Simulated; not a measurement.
# Hg2Ce2Cs2Se6, a composed functional: a self-consistent calculation at fixed positions

Program: an electronic-structure code (development build), plane waves with its own PAW datasets. The cell is a slab in vacuum. It was generated, and needn't be a real material.

## Input

Lengths are in Å, energies in eV and positions fractional. Keys for the starting density, mixing and convergence are left out.

```yaml
crystal:
  lattice:
    - [11.261982, 0.0, 0.0]
    - [0.02162, -15.5911, 0.0]
    - [0.0, 0.0, 11.182877]
  atoms:
    - { symbol: Hg, position: [0.748859, 0.297659, 0.09744] }
    - { symbol: Hg, position: [0.251878, 0.210265, 0.104921] }
    - { symbol: Ce, position: [0.003413, 0.750319, 0.086557] }
    - { symbol: Ce, position: [0.502436, 0.748018, 0.114775] }
    - { symbol: Cs, position: [0.753794, 0.006506, 0.085252] }
    - { symbol: Cs, position: [0.25396, 0.491094, 0.093732] }
    - { symbol: Se, position: [0.940702, 0.375873, 0.091891] }
    - { symbol: Se, position: [0.4695, 0.118266, 0.103615] }
    - { symbol: Se, position: [0.053543, 0.122254, 0.094633] }
    - { symbol: Se, position: [0.541495, 0.381681, 0.100825] }
    - { symbol: Se, position: [0.759575, 0.688137, 0.101361] }
    - { symbol: Se, position: [0.256284, 0.817663, 0.086763] }
kpoints:
  mp_grid: { grid: [2, 2, 1], shift: [0.0, 0.0, 0.0] }
magnetization:
  spin_polarized: false
scf:
  occupations: { method: fermi_dirac }
  lower_state_search: standard
hamiltonian:
  pseudopotentials: { kind: paw }
  xc: { exchange: r2scan, correlation: pbe }
basis:
  ecutwfc: 500
```

## Result

- Free energy: -85062.9070 eV per cell, -7088.5756 eV per atom (its zero depends on the PAW datasets)
- Energy extrapolated to zero smearing: -85062.3577 eV per cell
- Valence electrons: 178
- k-points at the start of the run: 4
- Spin: not polarised

Electrons near each atom are the smooth valence density's integral over a sphere (radii in Å: Hg 1.40, Ce 1.40, Cs 1.40, Se 1.40). The spheres may overlap, only waves up to 11 Å⁻¹ are summed, and the values aren't ionic charges.

| Atom | Electrons |
|---|---|
| Hg 1 | 18.49 |
| Hg 2 | 18.40 |
| Ce 3 | 9.25 |
| Ce 4 | 9.24 |
| Cs 5 | 6.68 |
| Cs 6 | 6.67 |
| Se 7 | 14.88 |
| Se 8 | 14.76 |
| Se 9 | 14.81 |
| Se 10 | 14.81 |
| Se 11 | 14.98 |
| Se 12 | 14.96 |

Long-wave Fourier components of the smooth valence density, as its integral over the cell times exp(-iG·r), in electrons:

| h k l | d, Å | Re | Im |
|---|---|---|---|
| 0 1 0 | 15.591 | -0.36 | -31.1 |
| 1 0 0 | 11.262 | -1.24 | 1.50 |
| 0 0 1 | 11.183 | 139 | -97.6 |
| 1 1 0 | 9.135 | 0.59 | -19.8 |
| 1 -1 0 | 9.123 | -0.67 | -21.4 |
| 0 1 1 | 9.087 | -18.5 | -23.8 |
| 0 1 -1 | 9.087 | 18.3 | -24.9 |
| 1 0 1 | 7.935 | 1.86 | 4.52 |
| 1 0 -1 | 7.935 | 0.03 | -2.18 |
| 0 2 0 | 7.796 | -54.0 | 2.33 |
| 1 1 1 | 7.075 | -10.3 | -13.9 |
| 1 1 -1 | 7.075 | 13.8 | -17.0 |
| 1 -1 1 | 7.069 | -14.0 | -18.6 |
| 1 -1 -1 | 7.069 | 10.5 | -15.8 |

This state isn't known to be the ground state.
